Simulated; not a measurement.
# Bi2O2Cl2, PBEsol: a self-consistent calculation at fixed positions

Program: an electronic-structure code (development build), plane waves with its own PAW datasets. The cell matches entry 1011175 of the Crystallography Open Database, at 1.007 times its volume per atom.

## Input

Lengths are in Å, energies in eV and positions fractional. Keys for the starting density, mixing and convergence are left out.

```yaml
crystal:
  lattice:
    - [3.898953, 0.0, 0.0]
    - [0.0, 3.898953, 0.0]
    - [0.0, 0.0, 7.386962]
  atoms:
    - { symbol: Bi, position: [0.0, 0.5, 0.171] }
    - { symbol: Bi, position: [0.5, 0.0, 0.829] }
    - { symbol: O, position: [0.0, 0.0, 0.0] }
    - { symbol: O, position: [0.5, 0.5, 0.0] }
    - { symbol: Cl, position: [0.0, 0.5, 0.65] }
    - { symbol: Cl, position: [0.5, 0.0, 0.35] }
kpoints:
  mp_grid: { grid: [5, 5, 3], shift: [0.5, 0.5, 0.0] }
magnetization:
  spin_polarized: false
scf:
  occupations: { method: fermi_dirac, width: 0.0694 }
  lower_state_search: "off"
hamiltonian:
  pseudopotentials: { kind: paw }
  xc: pbesol
basis:
  ecutwfc: 420
```

## Result

- Free energy: -27730.0378 eV per cell, -4621.6730 eV per atom (its zero depends on the PAW datasets)
- Energy extrapolated to zero smearing: -27730.0378 eV per cell
- Valence electrons: 56
- k-points at the start of the run: 12
- Spin: not polarised

Electrons near each atom are the smooth valence density's integral over a sphere (radii in Å: Bi 1.40, O 0.95, Cl 1.28). The spheres may overlap, only waves up to 11 Å⁻¹ are summed, and the values aren't ionic charges.

| Atom | Electrons |
|---|---|
| Bi 1 | 12.61 |
| Bi 2 | 12.61 |
| O 3 | 5.63 |
| O 4 | 5.63 |
| Cl 5 | 6.18 |
| Cl 6 | 6.18 |

Long-wave Fourier components of the smooth valence density, as its integral over the cell times exp(-iG·r), in electrons:

| h k l | d, Å | Re | Im |
|---|---|---|---|
| 0 0 1 | 7.387 | 16.5 | 0.00 |
| 0 0 2 | 3.693 | -3.13 | 0.00 |
| 0 1 1 | 3.448 | 0.00 | 8.88 |
| 0 1 -1 | 3.448 | 0.00 | -8.88 |
| 1 0 1 | 3.448 | 0.00 | -8.88 |
| 1 0 -1 | 3.448 | 0.00 | 8.88 |
| 1 1 0 | 2.757 | -12.0 | 0.00 |
| 1 -1 0 | 2.757 | -12.0 | 0.00 |
| 0 1 2 | 2.681 | 0.00 | 17.1 |
| 0 1 -2 | 2.681 | 0.00 | -17.1 |
| 1 0 2 | 2.681 | 0.00 | -17.1 |
| 1 0 -2 | 2.681 | 0.00 | 17.1 |
| 1 1 1 | 2.583 | 4.96 | 0.00 |
| 1 1 -1 | 2.583 | 4.96 | 0.00 |

This state isn't known to be the ground state.
